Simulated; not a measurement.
# Li4Cl4O8, r2SCAN: a self-consistent calculation at fixed positions

Program: an electronic-structure code (development build), plane waves with its own PAW datasets. The cell is disordered. It was generated, and needn't be a real material.

## Input

Lengths are in Å, energies in eV and positions fractional. Keys for the starting density, mixing and convergence are left out.

```yaml
crystal:
  lattice:
    - [7.293889, 0.74464, -1.541329]
    - [-0.632898, 5.137265, 0.037329]
    - [-0.774075, -0.577629, 6.567803]
  atoms:
    - { symbol: Li, position: [0.630586, 0.055044, 0.145093] }
    - { symbol: Li, position: [0.893071, 0.32394, 0.956187] }
    - { symbol: Li, position: [0.198056, 0.818908, 0.283121] }
    - { symbol: Li, position: [0.61424, 0.007639, 0.588581] }
    - { symbol: Cl, position: [0.179091, 0.450391, 0.780056] }
    - { symbol: Cl, position: [0.306971, 0.92569, 0.736149] }
    - { symbol: Cl, position: [0.199657, 0.332026, 0.402943] }
    - { symbol: Cl, position: [0.958179, 0.049101, 0.507873] }
    - { symbol: O, position: [0.048705, 0.842066, 0.852831] }
    - { symbol: O, position: [0.802429, 0.799282, 0.926007] }
    - { symbol: O, position: [0.217389, 0.149159, 0.034959] }
    - { symbol: O, position: [0.649908, 0.573712, 0.06234] }
    - { symbol: O, position: [0.795554, 0.42368, 0.565336] }
    - { symbol: O, position: [0.486958, 0.553988, 0.442457] }
    - { symbol: O, position: [0.532402, 0.431533, 0.744815] }
    - { symbol: O, position: [0.418559, 0.439239, 0.123886] }
kpoints:
  mp_grid: { grid: [3, 4, 3], shift: [0.0, 0.5, 0.5] }
magnetization:
  spin_polarized: false
scf:
  occupations: { method: fermi_dirac }
  lower_state_search: "off"
hamiltonian:
  pseudopotentials: { kind: paw }
  xc: r2scan
basis:
  ecutwfc: 500
```

## Result

- Free energy: -9673.7759 eV per cell, -604.6110 eV per atom (its zero depends on the PAW datasets)
- Energy extrapolated to zero smearing: -9673.5744 eV per cell
- Valence electrons: 88
- k-points at the start of the run: 18
- Spin: not polarised

Electrons near each atom are the smooth valence density's integral over a sphere (radii in Å: Li 1.40, Cl 1.28, O 0.95). The spheres may overlap, only waves up to 11 Å⁻¹ are summed, and the values aren't ionic charges.

| Atom | Electrons |
|---|---|
| Li 1 | 2.23 |
| Li 2 | 2.28 |
| Li 3 | 2.31 |
| Li 4 | 2.30 |
| Cl 5 | 5.91 |
| Cl 6 | 6.08 |
| Cl 7 | 6.05 |
| Cl 8 | 6.06 |
| O 9 | 5.21 |
| O 10 | 5.27 |
| O 11 | 5.26 |
| O 12 | 5.20 |
| O 13 | 5.21 |
| O 14 | 5.21 |
| O 15 | 5.19 |
| O 16 | 5.21 |

Long-wave Fourier components of the smooth valence density, as its integral over the cell times exp(-iG·r), in electrons:

| h k l | d, Å | Re | Im |
|---|---|---|---|
| 1 0 0 | 7.076 | -2.01 | -6.63 |
| 0 0 1 | 6.258 | 3.50 | 12.0 |
| 1 0 -1 | 5.708 | -0.28 | -5.95 |
| 0 1 0 | 5.160 | -10.3 | -3.61 |
| 1 -1 0 | 4.263 | 22.3 | -4.18 |
| 0 1 -1 | 4.139 | 6.35 | 3.75 |
| 1 1 0 | 4.082 | 8.72 | -3.41 |
| 1 0 1 | 4.072 | -1.59 | 5.43 |
| 1 1 -1 | 3.892 | -7.42 | 2.20 |
| 0 1 1 | 3.840 | -2.38 | 8.35 |
| 1 -1 -1 | 3.767 | 1.68 | -2.60 |
| 2 0 -1 | 3.632 | -5.67 | -4.26 |
| 2 0 0 | 3.538 | -4.89 | -4.37 |
| 1 -1 1 | 3.321 | 14.9 | -12.8 |

This state isn't known to be the ground state.
